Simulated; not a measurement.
# TmCu5, a composed functional: a self-consistent calculation at fixed positions

Program: an electronic-structure code (development build), plane waves with its own PAW datasets. The cell is strained, with displaced atoms. It was generated, and needn't be a real material.

## Input

Lengths are in Å, energies in eV and positions fractional. Keys for the starting density, mixing and convergence are left out.

```yaml
crystal:
  lattice:
    - [-0.072053, 3.506336, 3.225078]
    - [3.321108, -0.030247, 3.183272]
    - [3.422024, 3.565445, -0.131163]
  atoms:
    - { symbol: Tm, position: [0.987097, 0.995946, 0.00811] }
    - { symbol: Cu, position: [0.62628, 0.611717, 0.633022] }
    - { symbol: Cu, position: [0.127365, 0.618112, 0.632386] }
    - { symbol: Cu, position: [0.618816, 0.626709, 0.116785] }
    - { symbol: Cu, position: [0.643699, 0.108405, 0.623208] }
    - { symbol: Cu, position: [0.260745, 0.250568, 0.251912] }
kpoints:
  mp_grid: { grid: [5, 5, 5], shift: [0.5, 0.0, 0.0] }
magnetization:
  spin_polarized: false
scf:
  occupations: { method: fermi_dirac, width: 0.0104 }
  lower_state_search: "off"
hamiltonian:
  pseudopotentials: { kind: paw }
  xc: { exchange: rpw86, correlation: lda }
basis:
  ecutwfc: 420
```

## Result

- Free energy: -46486.2669 eV per cell, -7747.7111 eV per atom (its zero depends on the PAW datasets)
- Energy extrapolated to zero smearing: -46486.2648 eV per cell
- Valence electrons: 118
- k-points at the start of the run: 63
- Spin: not polarised

Electrons near each atom are the smooth valence density's integral over a sphere (radii in Å: Tm 1.40, Cu 1.40). The spheres may overlap, only waves up to 11 Å⁻¹ are summed, and the values aren't ionic charges.

| Atom | Electrons |
|---|---|
| Tm 1 | 21.11 |
| Cu 2 | 18.98 |
| Cu 3 | 18.95 |
| Cu 4 | 18.96 |
| Cu 5 | 18.95 |
| Cu 6 | 18.51 |

Long-wave Fourier components of the smooth valence density, as its integral over the cell times exp(-iG·r), in electrons:

| h k l | d, Å | Re | Im |
|---|---|---|---|
| 0 0 1 | 4.045 | -3.39 | 7.38 |
| 1 0 0 | 3.954 | -5.02 | 8.93 |
| 0 1 0 | 3.882 | -5.01 | 6.99 |
| 1 1 1 | 3.835 | -3.07 | -6.04 |
| 1 0 1 | 3.550 | -1.37 | 1.79 |
| 0 1 1 | 3.404 | -0.45 | -0.30 |
| 1 1 0 | 3.266 | 2.66 | 2.89 |
| 1 1 2 | 2.466 | 27.1 | -3.31 |
| 1 -1 0 | 2.448 | 27.2 | 3.03 |
| 0 1 -1 | 2.435 | 26.7 | 3.68 |
| 1 0 -1 | 2.420 | 26.5 | -0.28 |
| 2 1 1 | 2.373 | 25.9 | 0.10 |
| 1 2 1 | 2.298 | 25.8 | -1.49 |
| 1 0 2 | 2.147 | 30.0 | 29.0 |

This state isn't known to be the ground state.
